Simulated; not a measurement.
# H2NdIO4, PBE: a self-consistent calculation at fixed positions

Program: an electronic-structure code (development build), plane waves with its own PAW datasets. The cell is a known structure type with other elements put in, then strained and with its atoms displaced. It was generated, and needn't be a real material.

## Input

Lengths are in Å, energies in eV and positions fractional. Keys for the starting density, mixing and convergence are left out.

```yaml
crystal:
  lattice:
    - [3.53163, 0.013604, -0.003155]
    - [0.013604, 3.540856, -0.02264]
    - [-0.007658, -0.054953, 8.54249]
  atoms:
    - { symbol: H, position: [0.49568, 0.509786, 0.743269] }
    - { symbol: H, position: [0.539247, 0.547295, 0.263564] }
    - { symbol: Nd, position: [0.016799, 0.996329, 0.994731] }
    - { symbol: I, position: [0.989052, 0.007611, 0.504546] }
    - { symbol: O, position: [0.421898, 0.034179, 0.871609] }
    - { symbol: O, position: [0.045109, 0.513566, 0.842001] }
    - { symbol: O, position: [0.505284, 0.989808, 0.153909] }
    - { symbol: O, position: [0.051584, 0.515796, 0.154175] }
kpoints:
  mp_grid: { grid: [5, 5, 2], shift: [0.0, 0.5, 0.5] }
magnetization:
  spin_polarized: false
scf:
  occupations: { method: fermi_dirac }
  lower_state_search: "off"
hamiltonian:
  pseudopotentials: { kind: paw }
  xc: pbe
basis:
  ecutwfc: 420
```

## Result

- Free energy: -17136.2835 eV per cell, -2142.0354 eV per atom (its zero depends on the PAW datasets)
- Energy extrapolated to zero smearing: -17136.2187 eV per cell
- Valence electrons: 57
- k-points at the start of the run: 25
- Spin: not polarised

Electrons near each atom are the smooth valence density's integral over a sphere (radii in Å: H 0.66, Nd 1.40, I 1.40, O 0.95). The spheres may overlap, only waves up to 11 Å⁻¹ are summed, and the values aren't ionic charges.

| Atom | Electrons |
|---|---|
| H 1 | 0.34 |
| H 2 | 0.32 |
| Nd 3 | 12.58 |
| I 4 | 14.88 |
| O 5 | 5.77 |
| O 6 | 5.52 |
| O 7 | 5.47 |
| O 8 | 5.48 |

Long-wave Fourier components of the smooth valence density, as its integral over the cell times exp(-iG·r), in electrons:

| h k l | d, Å | Re | Im |
|---|---|---|---|
| 0 0 1 | 8.542 | 10.4 | 0.33 |
| 0 0 2 | 4.271 | 14.5 | 0.15 |
| 0 1 0 | 3.541 | 18.2 | 0.01 |
| 1 0 0 | 3.531 | 18.3 | -4.96 |
| 0 1 -1 | 3.286 | -4.01 | 0.73 |
| 1 0 -1 | 3.266 | -5.80 | -6.01 |
| 1 0 1 | 3.262 | -2.33 | -3.03 |
| 0 1 1 | 3.256 | -1.75 | 0.53 |
| 0 0 3 | 2.847 | -19.0 | 2.94 |
| 0 1 -2 | 2.743 | 16.2 | -0.91 |
| 1 0 -2 | 2.724 | 12.2 | 0.88 |
| 1 0 2 | 2.719 | 16.1 | 0.88 |
| 0 1 2 | 2.709 | 18.2 | -0.69 |
| 1 1 0 | 2.510 | -0.61 | 1.37 |

This state isn't known to be the ground state.
